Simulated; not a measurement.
# Nd4Cu4Ga12, PBE: a self-consistent calculation at fixed positions

Program: an electronic-structure code (development build), plane waves with its own PAW datasets. The cell is strained, with displaced atoms. It was generated, and needn't be a real material.

## Input

Lengths are in Å, energies in eV and positions fractional. Keys for the starting density, mixing and convergence are left out.

```yaml
crystal:
  lattice:
    - [2.08972, 2.077315, 5.210047]
    - [8.478775, 0.03168, -0.061153]
    - [2.181347, 6.232198, -5.247116]
  atoms:
    - { symbol: Nd, position: [0.194502, 0.478364, 0.936812] }
    - { symbol: Nd, position: [0.195152, 0.963736, 0.934306] }
    - { symbol: Nd, position: [0.699164, 0.21724, 0.408431] }
    - { symbol: Nd, position: [0.695605, 0.729624, 0.421048] }
    - { symbol: Cu, position: [0.269865, 0.113857, 0.232497] }
    - { symbol: Cu, position: [0.284272, 0.616023, 0.236922] }
    - { symbol: Cu, position: [0.774089, 0.377718, 0.728444] }
    - { symbol: Cu, position: [0.78019, 0.867219, 0.736906] }
    - { symbol: Ga, position: [0.315747, 0.037472, 0.552283] }
    - { symbol: Ga, position: [0.300706, 0.529226, 0.551644] }
    - { symbol: Ga, position: [0.813225, 0.277609, 0.06756] }
    - { symbol: Ga, position: [0.818281, 0.780892, 0.061111] }
    - { symbol: Ga, position: [0.072204, 0.401037, 0.317879] }
    - { symbol: Ga, position: [0.07095, 0.89615, 0.305672] }
    - { symbol: Ga, position: [0.565963, 0.159971, 0.811927] }
    - { symbol: Ga, position: [0.578452, 0.660212, 0.811876] }
    - { symbol: Ga, position: [0.099383, 0.315487, 0.638108] }
    - { symbol: Ga, position: [0.108261, 0.809727, 0.624439] }
    - { symbol: Ga, position: [0.612593, 0.063057, 0.141198] }
    - { symbol: Ga, position: [0.598796, 0.569722, 0.123596] }
kpoints:
  mp_grid: { grid: [4, 3, 3], shift: [0.0, 0.5, 0.5] }
magnetization:
  spin_polarized: false
scf:
  occupations: { method: methfessel_paxton, width: 0.2378 }
  lower_state_search: "off"
hamiltonian:
  pseudopotentials: { kind: paw }
  xc: pbe
basis:
  ecutwfc: 420
```

## Result

- Free energy: -101221.9233 eV per cell, -5061.0962 eV per atom (its zero depends on the PAW datasets)
- Energy extrapolated to zero smearing: -101221.7781 eV per cell
- Valence electrons: 288
- k-points at the start of the run: 19
- Spin: not polarised

Electrons near each atom are the smooth valence density's integral over a sphere (radii in Å: Nd 1.40, Cu 1.40, Ga 1.40). The spheres may overlap, only waves up to 11 Å⁻¹ are summed, and the values aren't ionic charges.

| Atom | Electrons |
|---|---|
| Nd 1 | 11.50 |
| Nd 2 | 11.49 |
| Nd 3 | 11.54 |
| Nd 4 | 11.53 |
| Cu 5 | 18.82 |
| Cu 6 | 18.87 |
| Cu 7 | 18.78 |
| Cu 8 | 18.78 |
| Ga 9 | 12.15 |
| Ga 10 | 12.19 |
| Ga 11 | 12.21 |
| Ga 12 | 12.21 |
| Ga 13 | 12.17 |
| Ga 14 | 12.26 |
| Ga 15 | 12.14 |
| Ga 16 | 12.20 |
| Ga 17 | 12.51 |
| Ga 18 | 12.38 |
| Ga 19 | 12.49 |
| Ga 20 | 12.49 |

Long-wave Fourier components of the smooth valence density, as its integral over the cell times exp(-iG·r), in electrons:

| h k l | d, Å | Re | Im |
|---|---|---|---|
| 0 0 1 | 7.713 | 0.21 | -4.76 |
| 0 1 0 | 7.423 | -0.26 | 2.55 |
| 0 1 1 | 6.692 | -0.55 | -1.35 |
| 1 1 0 | 5.575 | -0.20 | 1.11 |
| 1 0 0 | 5.331 | 1.57 | 0.06 |
| 1 0 -1 | 5.226 | 20.3 | 22.3 |
| 1 1 -1 | 4.651 | 1.44 | 3.38 |
| 0 1 -1 | 4.584 | 1.59 | 4.22 |
| 1 1 1 | 4.396 | 3.30 | -4.62 |
| 0 1 2 | 4.078 | -3.12 | 3.08 |
| 1 -1 -1 | 3.975 | -0.35 | -1.54 |
| 0 2 1 | 3.948 | -42.8 | -27.6 |
| 1 2 0 | 3.909 | -45.5 | 19.2 |
| 0 0 2 | 3.857 | -45.3 | -25.1 |

This state isn't known to be the ground state.
